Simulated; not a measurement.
# Ca2Ni2Ga4, LDA: a self-consistent calculation at fixed positions

Program: an electronic-structure code (development build), plane waves with its own PAW datasets. The cell matches entry 8103269 of the Crystallography Open Database, at 0.967 times its volume per atom.

## Input

Lengths are in Å, energies in eV and positions fractional. Keys for the starting density, mixing and convergence are left out.

```yaml
crystal:
  lattice:
    - [2.0064467, 5.12460272, 0.0]
    - [2.0064467, -5.12460272, 0.0]
    - [0.0, 0.0, -6.88218436]
  atoms:
    - { symbol: Ca, position: [0.4421, 0.5579, 0.25] }
    - { symbol: Ca, position: [0.5579, 0.4421, 0.75] }
    - { symbol: Ni, position: [0.2814, 0.7186, 0.75] }
    - { symbol: Ni, position: [0.7186, 0.2814, 0.25] }
    - { symbol: Ga, position: [0.1608, 0.8392, 0.4432] }
    - { symbol: Ga, position: [0.8392, 0.1608, 0.9432] }
    - { symbol: Ga, position: [0.8392, 0.1608, 0.5568] }
    - { symbol: Ga, position: [0.1608, 0.8392, 0.0568] }
kpoints:
  mp_grid: { grid: [5, 5, 3], shift: [0.5, 0.5, 0.5] }
magnetization:
  spin_polarized: false
scf:
  occupations: { method: cold, width: 0.0211 }
hamiltonian:
  pseudopotentials: { kind: paw }
  xc: lda
basis:
  ecutwfc: 420
```

## Result

- Free energy: -29924.3051 eV per cell, -3740.5381 eV per atom (its zero depends on the PAW datasets)
- Energy extrapolated to zero smearing: -29924.3052 eV per cell
- Valence electrons: 108
- k-points at the start of the run: 18
- Spin: not polarised

Electrons near each atom are the smooth valence density's integral over a sphere (radii in Å: Ca 1.40, Ni 1.38, Ga 1.40). The spheres may overlap, only waves up to 11 Å⁻¹ are summed, and the values aren't ionic charges.

| Atom | Electrons |
|---|---|
| Ca 1 | 8.55 |
| Ca 2 | 8.55 |
| Ni 3 | 17.89 |
| Ni 4 | 17.89 |
| Ga 5 | 12.22 |
| Ga 6 | 12.22 |
| Ga 7 | 12.22 |
| Ga 8 | 12.22 |

Long-wave Fourier components of the smooth valence density, as its integral over the cell times exp(-iG·r), in electrons:

| h k l | d, Å | Re | Im |
|---|---|---|---|
| 1 -1 0 | 5.125 | -37.9 | 0.00 |
| 1 -1 1 | 4.110 | -15.7 | 0.00 |
| 1 -1 -1 | 4.110 | 15.7 | 0.00 |
| 0 1 0 | 3.737 | 3.36 | 0.00 |
| 1 0 0 | 3.737 | 3.36 | 0.00 |
| 0 0 2 | 3.441 | -12.0 | 0.00 |
| 0 1 1 | 3.284 | -12.4 | 0.00 |
| 0 1 -1 | 3.284 | 12.4 | 0.00 |
| 1 0 1 | 3.284 | 12.4 | 0.00 |
| 1 0 -1 | 3.284 | -12.4 | 0.00 |
| 1 -1 2 | 2.857 | 4.95 | 0.00 |
| 1 -1 -2 | 2.857 | 4.95 | 0.00 |
| 1 -2 0 | 2.601 | -23.6 | 0.00 |
| 2 -1 0 | 2.601 | -23.6 | 0.00 |

This state isn't known to be the ground state.
